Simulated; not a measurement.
# P8Pa6, PBE: a self-consistent calculation at fixed positions

Program: an electronic-structure code (development build), plane waves with its own PAW datasets. The cell is strained, with displaced atoms. It was generated, and needn't be a real material.

## Input

Lengths are in Å, energies in eV and positions fractional. Keys for the starting density, mixing and convergence are left out.

```yaml
crystal:
  lattice:
    - [-4.140399, 4.204203, 4.19164]
    - [4.282992, -4.071208, 4.201237]
    - [4.122756, 4.053564, -4.058645]
  atoms:
    - { symbol: P, position: [0.199144, 0.179624, 0.198868] }
    - { symbol: P, position: [0.793277, 0.478816, 0.972965] }
    - { symbol: P, position: [0.500082, 0.006826, 0.329158] }
    - { symbol: P, position: [0.987813, 0.810807, 0.482092] }
    - { symbol: P, position: [0.380375, 0.517741, 0.020961] }
    - { symbol: P, position: [0.671537, 0.683316, 0.648756] }
    - { symbol: P, position: [0.964853, 0.288187, 0.499596] }
    - { symbol: P, position: [0.507352, 0.008552, 0.843731] }
    - { symbol: Pa, position: [0.252291, 0.64454, 0.373554] }
    - { symbol: Pa, position: [0.416356, 0.237856, 0.633387] }
    - { symbol: Pa, position: [0.776623, 0.894351, 0.156788] }
    - { symbol: Pa, position: [0.131796, 0.755116, 0.89467] }
    - { symbol: Pa, position: [0.59631, 0.394803, 0.228506] }
    - { symbol: Pa, position: [0.911733, 0.151484, 0.768894] }
kpoints:
  mp_grid: { grid: [3, 3, 3], shift: [0.5, 0.5, 0.0] }
magnetization:
  spin_polarized: false
scf:
  occupations: { method: fermi_dirac }
  lower_state_search: "off"
hamiltonian:
  pseudopotentials: { kind: paw }
  xc: pbe
basis:
  ecutwfc: 420
```

## Result

- Free energy: -87946.3838 eV per cell, -6281.8846 eV per atom (its zero depends on the PAW datasets)
- Energy extrapolated to zero smearing: -87946.0633 eV per cell
- Valence electrons: 118
- k-points at the start of the run: 14
- Spin: not polarised

Electrons near each atom are the smooth valence density's integral over a sphere (radii in Å: P 1.39, Pa 1.40). The spheres may overlap, only waves up to 11 Å⁻¹ are summed, and the values aren't ionic charges.

| Atom | Electrons |
|---|---|
| P 1 | 4.78 |
| P 2 | 4.92 |
| P 3 | 4.81 |
| P 4 | 4.78 |
| P 5 | 5.00 |
| P 6 | 4.61 |
| P 7 | 4.81 |
| P 8 | 4.72 |
| Pa 9 | 9.69 |
| Pa 10 | 9.89 |
| Pa 11 | 9.79 |
| Pa 12 | 9.68 |
| Pa 13 | 9.97 |
| Pa 14 | 9.77 |

Long-wave Fourier components of the smooth valence density, as the integral over the cell of the density times exp(-iG·r), in electrons:

| h k l | d, Å | Re | Im |
|---|---|---|---|
| 0 1 0 | 6.039 | 1.39 | -0.84 |
| 1 0 0 | 5.979 | -2.73 | 0.69 |
| 1 -1 0 | 5.903 | 1.42 | -3.56 |
| 0 0 1 | 5.873 | 1.37 | -2.91 |
| 1 0 -1 | 5.837 | 1.29 | -2.45 |
| 0 1 -1 | 5.791 | -6.66 | -1.32 |
| 1 -1 -1 | 4.201 | -0.32 | 3.21 |
| 1 1 -1 | 4.193 | -0.97 | 1.09 |
| 1 -1 1 | 4.127 | 1.93 | -4.92 |
| 1 1 0 | 3.490 | 8.92 | 11.3 |
| 0 1 1 | 3.471 | 5.59 | 9.47 |
| 1 -2 0 | 3.445 | 2.45 | 13.4 |
| 1 0 1 | 3.439 | 3.14 | 10.8 |
| 0 2 -1 | 3.420 | -1.89 | 16.9 |

This state isn't known to be the ground state.
